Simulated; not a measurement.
# LiCa5N2B, PBE: a self-consistent calculation at fixed positions

Program: an electronic-structure code (development build), plane waves with its own PAW datasets. The system is an isolated atom, molecule or cluster in a periodic box.

## Input

Lengths are in Å, energies in eV and positions fractional. Keys for the starting density, mixing and convergence are left out.

```yaml
crystal:
  lattice:
    - [11.494498, 0.0, 0.0]
    - [0.0, 12.649386, 0.0]
    - [0.0, 0.0, 13.234154]
  atoms:
    - { symbol: Li, position: [0.577750287, 0.493184262, 0.514652746] }
    - { symbol: Ca, position: [0.518502142, 0.564366739, 0.301873972] }
    - { symbol: Ca, position: [0.667500996, 0.716619894, 0.481346095] }
    - { symbol: "N", position: [0.485189299, 0.39674911, 0.403489263] }
    - { symbol: B, position: [0.424911217, 0.340846784, 0.337941086] }
    - { symbol: "N", position: [0.365085488, 0.283380106, 0.270858608] }
    - { symbol: Ca, position: [0.311852182, 0.489319621, 0.486935589] }
    - { symbol: Ca, position: [0.688147818, 0.340885754, 0.363024331] }
    - { symbol: Ca, position: [0.641956174, 0.420182761, 0.729141392] }
kpoints:
  mp_grid: { grid: [1, 1, 1], shift: [0.0, 0.0, 0.0] }
magnetization:
  spin_polarized: false
scf:
  occupations: { method: fermi_dirac, width: 0.0333 }
  lower_state_search: "off"
hamiltonian:
  pseudopotentials: { kind: paw }
  xc: pbe
basis:
  ecutwfc: 420
```

## Result

- Free energy: -10206.2194 eV per cell, -1134.0244 eV per atom (its zero depends on the PAW datasets)
- Energy extrapolated to zero smearing: -10206.2104 eV per cell
- Valence electrons: 66
- k-points at the start of the run: 1
- Spin: not polarised

Electrons near each atom are the smooth valence density's integral over a sphere (radii in Å: Li 1.40, Ca 1.40, N 1.02, B 1.15). The spheres may overlap, only waves up to 11 Å⁻¹ are summed, and the values aren't ionic charges.

| Atom | Electrons |
|---|---|
| Li 1 | 2.66 |
| Ca 2 | 8.37 |
| Ca 3 | 8.28 |
| N 4 | 5.08 |
| B 5 | 4.51 |
| N 6 | 4.81 |
| Ca 7 | 8.31 |
| Ca 8 | 8.33 |
| Ca 9 | 8.24 |

Long-wave Fourier components of the smooth valence density, as its integral over the cell times exp(-iG·r), in electrons:

| h k l | d, Å | Re | Im |
|---|---|---|---|
| 0 0 1 | 13.234 | -38.6 | -19.0 |
| 0 1 0 | 12.649 | -43.0 | -10.8 |
| 1 0 0 | 11.495 | -40.4 | 11.9 |
| 0 1 1 | 9.144 | 19.0 | 9.52 |
| 0 1 -1 | 9.144 | 30.8 | -8.53 |
| 1 0 1 | 8.678 | 17.3 | 8.15 |
| 1 0 -1 | 8.678 | 26.8 | -20.2 |
| 1 1 0 | 8.507 | 24.1 | 1.72 |
| 1 -1 0 | 8.507 | 31.1 | -11.0 |
| 1 1 1 | 7.156 | -4.62 | -6.49 |
| 1 1 -1 | 7.156 | -16.9 | 1.31 |
| 1 -1 1 | 7.156 | -18.0 | -13.0 |
| 1 -1 -1 | 7.156 | -20.2 | 11.5 |
| 0 0 2 | 6.617 | -1.16 | 21.9 |

This state isn't known to be the ground state.
